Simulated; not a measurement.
# O3PbTi, revPBE with spin-orbit coupling: a self-consistent calculation at fixed positions

Program: an electronic-structure code (development build), plane waves with its own PAW datasets. The cell is strained, with displaced atoms. It was generated, and needn't be a real material.

## Input

Lengths are in Å, energies in eV and positions fractional. Keys for the starting density, mixing and convergence are left out.

```yaml
crystal:
  lattice:
    - [3.88145568, 0.00239395, 0.0008671]
    - [0.00239395, 3.88395173, -0.00744349]
    - [0.00091839, -0.00788374, 4.1135404]
  atoms:
    - { symbol: O, position: [0.52953584, 0.00081954, 0.63405636] }
    - { symbol: O, position: [0.99998984, 0.50272397, 0.61062473] }
    - { symbol: O, position: [0.50117895, 0.46284948, 0.12443274] }
    - { symbol: Pb, position: [0.98270555, 0.99422194, 0.02957451] }
    - { symbol: Ti, position: [0.50013182, 0.50608299, 0.55319322], spin: 1, spin_axis: [0.00022, -0.00192, 1.0] }
kpoints:
  mp_grid: { grid: [5, 5, 5], shift: [0.0, 0.5, 0.0] }
magnetization:
  noncollinear: true
  spin_orbit: true
scf:
  occupations: { method: methfessel_paxton, width: 0.1012 }
hamiltonian:
  pseudopotentials: { kind: paw_fr }
  xc: revpbe
basis:
  ecutwfc: 420
```

## Result

- Free energy: -16168.3259 eV per cell, -3233.6652 eV per atom (its zero depends on the PAW datasets)
- Energy extrapolated to zero smearing: -16168.3259 eV per cell
- Valence electrons: 44
- k-points at the start of the run: 125
- Spin: spinor wavefunctions, with every site's spin moment under 0.01 μB

Electrons near each atom are the smooth valence density's integral over a sphere (radii in Å: O 0.95, Pb 1.40, Ti 1.40). The spheres may overlap, only waves up to 11 Å⁻¹ are summed, and the values aren't ionic charges.

| Atom | Electrons |
|---|---|
| O 1 | 5.72 |
| O 2 | 5.72 |
| O 3 | 5.71 |
| Pb 4 | 11.86 |
| Ti 5 | 12.11 |

Long-wave Fourier components of the smooth valence density, as the integral over the cell of the density times exp(-iG·r), in electrons:

| h k l | d, Å | Re | Im |
|---|---|---|---|
| 0 0 1 | 4.114 | -2.64 | 4.60 |
| 0 1 0 | 3.884 | -4.20 | -0.45 |
| 1 0 0 | 3.881 | -4.29 | 1.97 |
| 0 1 -1 | 2.829 | 11.6 | -0.62 |
| 1 0 1 | 2.824 | 9.31 | -0.68 |
| 1 0 -1 | 2.822 | 10.2 | 1.10 |
| 0 1 1 | 2.819 | 10.0 | -0.85 |
| 1 1 0 | 2.747 | 9.10 | 2.54 |
| 1 -1 0 | 2.744 | 9.12 | 0.40 |
| 1 1 -1 | 2.287 | 7.24 | 7.62 |
| 1 -1 1 | 2.286 | 6.44 | -7.41 |
| 1 1 1 | 2.282 | 7.68 | -5.55 |
| 1 -1 -1 | 2.279 | 8.52 | 5.75 |
| 0 0 2 | 2.057 | 8.27 | -14.2 |

This state isn't known to be the ground state.
